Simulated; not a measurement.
# Ir2CB2Ce, PBE: a self-consistent calculation at fixed positions

Program: an electronic-structure code (development build), plane waves with its own PAW datasets. The cell is strained, with displaced atoms. It was generated, and needn't be a real material.

## Input

Lengths are in Å, energies in eV and positions fractional. Keys for the starting density, mixing and convergence are left out.

```yaml
crystal:
  lattice:
    - [-0.029955, 3.840929, 0.008159]
    - [3.817033, -0.029955, -0.050033]
    - [1.960854, 1.89451, -5.218929]
  atoms:
    - { symbol: Ir, position: [0.72685, 0.256025, 0.502226] }
    - { symbol: Ir, position: [0.214204, 0.770939, 0.487397] }
    - { symbol: C, position: [0.948872, 0.931153, 0.013809] }
    - { symbol: B, position: [0.181224, 0.192907, 0.703865] }
    - { symbol: B, position: [0.809927, 0.828769, 0.318294] }
    - { symbol: Ce, position: [0.563218, 0.468607, 0.010666] }
kpoints:
  mp_grid: { grid: [5, 5, 4], shift: [0.5, 0.0, 0.0] }
magnetization:
  spin_polarized: false
scf:
  occupations: { method: methfessel_paxton, width: 0.0152 }
  lower_state_search: "off"
hamiltonian:
  pseudopotentials: { kind: paw }
  xc: pbe
basis:
  ecutwfc: 420
```

## Result

- Free energy: -31011.4624 eV per cell, -5168.5771 eV per atom (its zero depends on the PAW datasets)
- Energy extrapolated to zero smearing: -31011.4624 eV per cell
- Valence electrons: 56
- k-points at the start of the run: 51
- Spin: not polarised

Electrons near each atom are the smooth valence density's integral over a sphere (radii in Å: Ir 1.40, C 1.06, B 1.15, Ce 1.40). The spheres may overlap, only waves up to 11 Å⁻¹ are summed, and the values aren't ionic charges.

| Atom | Electrons |
|---|---|
| Ir 1 | 16.52 |
| Ir 2 | 16.48 |
| C 3 | 4.00 |
| B 4 | 3.32 |
| B 5 | 3.65 |
| Ce 6 | 9.45 |

Long-wave Fourier components of the smooth valence density, as its integral over the cell times exp(-iG·r), in electrons:

| h k l | d, Å | Re | Im |
|---|---|---|---|
| 0 0 1 | 5.197 | -17.9 | -1.67 |
| 0 1 1 | 3.612 | -0.83 | -0.14 |
| 1 0 0 | 3.607 | -0.58 | 3.51 |
| 1 0 1 | 3.598 | -2.00 | 2.86 |
| 0 1 0 | 3.552 | -0.74 | -0.11 |
| 1 -1 0 | 2.728 | -9.65 | -7.02 |
| 1 1 1 | 2.686 | -10.2 | -2.29 |
| 0 1 2 | 2.599 | -4.15 | 0.75 |
| 0 0 2 | 2.598 | 20.6 | 0.53 |
| 1 0 -1 | 2.578 | -3.27 | 1.75 |
| 1 0 2 | 2.567 | -0.58 | 2.76 |
| 0 1 -1 | 2.532 | -4.90 | 0.36 |
| 1 -1 -1 | 2.437 | 18.8 | 2.12 |
| 1 1 2 | 2.401 | 19.1 | 2.58 |

This state isn't known to be the ground state.
